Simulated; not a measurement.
# Li3Sn3, RPBE with spin-orbit coupling: a self-consistent calculation at fixed positions

Program: an electronic-structure code (development build), plane waves with its own PAW datasets. The cell matches entry 7221163 of the Crystallography Open Database, at 0.991 times its volume per atom.

## Input

Lengths are in Å, energies in eV and positions fractional. Keys for the starting density, mixing and convergence are left out.

```yaml
crystal:
  lattice:
    - [5.15358115, 0.0, 0.0]
    - [0.0, 3.16990098, 0.0]
    - [-1.93178551, 0.0, 7.46966233]
  atoms:
    - { symbol: Li, position: [0.263, 0.5, 0.336] }
    - { symbol: Li, position: [0.737, 0.5, 0.664] }
    - { symbol: Sn, position: [0.234, 0.0, 0.66] }
    - { symbol: Sn, position: [0.766, 0.0, 0.34] }
    - { symbol: Li, position: [0.5, 0.5, 0.0] }
    - { symbol: Sn, position: [0.0, 0.0, 0.0] }
kpoints:
  mp_grid: { grid: [4, 6, 3], shift: [0.5, 0.5, 0.0] }
magnetization:
  noncollinear: true
  spin_orbit: true
scf:
  occupations: { method: gaussian, width: 0.0554 }
hamiltonian:
  pseudopotentials: { kind: paw_fr }
  xc: rpbe
basis:
  ecutwfc: 420
```

## Result

- Free energy: -18722.8119 eV per cell, -3120.4686 eV per atom (its zero depends on the PAW datasets)
- Energy extrapolated to zero smearing: -18722.8100 eV per cell
- Valence electrons: 51
- k-points at the start of the run: 18
- Spin: spinor wavefunctions, with every site's spin moment under 0.01 μB

Electrons near each atom are the smooth valence density's integral over a sphere (radii in Å: Li 1.40, Sn 1.40). The spheres may overlap, only waves up to 11 Å⁻¹ are summed, and the values aren't ionic charges.

| Atom | Electrons |
|---|---|
| Li 1 | 2.66 |
| Li 2 | 2.66 |
| Sn 3 | 12.25 |
| Sn 4 | 12.25 |
| Li 5 | 2.62 |
| Sn 6 | 12.22 |

Long-wave Fourier components of the smooth valence density, as its integral over the cell times exp(-iG·r), in electrons:

| h k l | d, Å | Re | Im |
|---|---|---|---|
| 0 0 1 | 7.470 | -0.99 | 0.00 |
| 1 0 0 | 4.989 | 10.7 | 0.00 |
| 1 0 -1 | 4.732 | -6.75 | 0.00 |
| 1 0 1 | 3.739 | 19.3 | 0.00 |
| 0 0 2 | 3.735 | 1.56 | 0.00 |
| 1 0 -2 | 3.430 | 19.3 | 0.00 |
| 0 1 0 | 3.170 | 20.0 | 0.00 |
| 0 1 1 | 2.918 | -0.51 | 0.00 |
| 0 1 -1 | 2.918 | -0.51 | 0.00 |
| 1 0 2 | 2.685 | -5.09 | 0.00 |
| 1 1 0 | 2.676 | 10.7 | 0.00 |
| 1 -1 0 | 2.676 | 10.7 | 0.00 |
| 1 1 -1 | 2.634 | -7.01 | 0.00 |
| 1 -1 -1 | 2.634 | -7.01 | 0.00 |

This state isn't known to be the ground state.
